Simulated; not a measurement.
# SbS2, HSE06 with spin-orbit coupling: a self-consistent calculation at fixed positions

Program: an electronic-structure code (development build), plane waves with its own PAW datasets. The cell is a known structure type with other elements put in, at an estimated volume. It was generated, and needn't be a real material.

## Input

Lengths are in Å, energies in eV and positions fractional. Keys for the starting density, mixing and convergence are left out.

```yaml
crystal:
  lattice:
    - [0.0, 3.280853, 3.280853]
    - [3.280853, 0.0, 3.280853]
    - [3.280853, 3.280853, 0.0]
  atoms:
    - { symbol: Sb, position: [0.0, 0.0, 0.0] }
    - { symbol: S, position: [0.25, 0.25, 0.25] }
    - { symbol: S, position: [0.75, 0.75, 0.75] }
kpoints:
  mp_grid: { grid: [3, 3, 3], shift: [0, 0, 0] }
magnetization:
  noncollinear: true
  spin_orbit: true
scf:
  occupations: { method: gaussian, width: 0.029 }
hamiltonian:
  pseudopotentials: { kind: paw_fr }
  xc: hse06
basis:
  ecutwfc: 420
```

## Result

The hybrid ran on the mesh above. Its free energy and density were then corrected to a 5×5×5 mesh, by adding the change that a PBE run showed between the two meshes.

- Free energy: -8290.4689 eV per cell, -2763.4896 eV per atom (its zero depends on the PAW datasets)
- Valence electrons: 27
- k-points at the start of the run: 4
- Spin: spinor wavefunctions, with every site's spin moment under 0.01 μB

Electrons near each atom are the smooth valence density's integral over a sphere (radii in Å: Sb 1.40, S 1.32). The spheres may overlap, only waves up to 11 Å⁻¹ are summed, and the values aren't ionic charges.

| Atom | Electrons |
|---|---|
| Sb 1 | 12.74 |
| S 2 | 5.15 |
| S 3 | 5.15 |

Long-wave Fourier components of the smooth valence density, as its integral over the cell times exp(-iG·r), in electrons:

| h k l | d, Å | Re | Im |
|---|---|---|---|
| 0 0 1 | 3.788 | 10.3 | 0.00 |
| 0 1 0 | 3.788 | 10.3 | 0.00 |
| 1 0 0 | 3.788 | 10.3 | 0.00 |
| 1 1 1 | 3.788 | 10.3 | 0.00 |
| 0 1 1 | 3.281 | 3.38 | 0.00 |
| 1 0 1 | 3.281 | 3.38 | 0.00 |
| 1 1 0 | 3.281 | 3.38 | 0.00 |
| 0 1 -1 | 2.320 | 9.74 | 0.00 |
| 1 0 -1 | 2.320 | 9.74 | 0.00 |
| 1 1 2 | 2.320 | 9.74 | 0.00 |
| 1 2 1 | 2.320 | 9.74 | 0.00 |
| 1 -1 0 | 2.320 | 9.74 | 0.00 |
| 2 1 1 | 2.320 | 9.74 | 0.00 |
| 0 1 2 | 1.978 | 5.77 | 0.00 |

A later search on this cell and these settings reached a lower state, so the state above isn't the ground state.
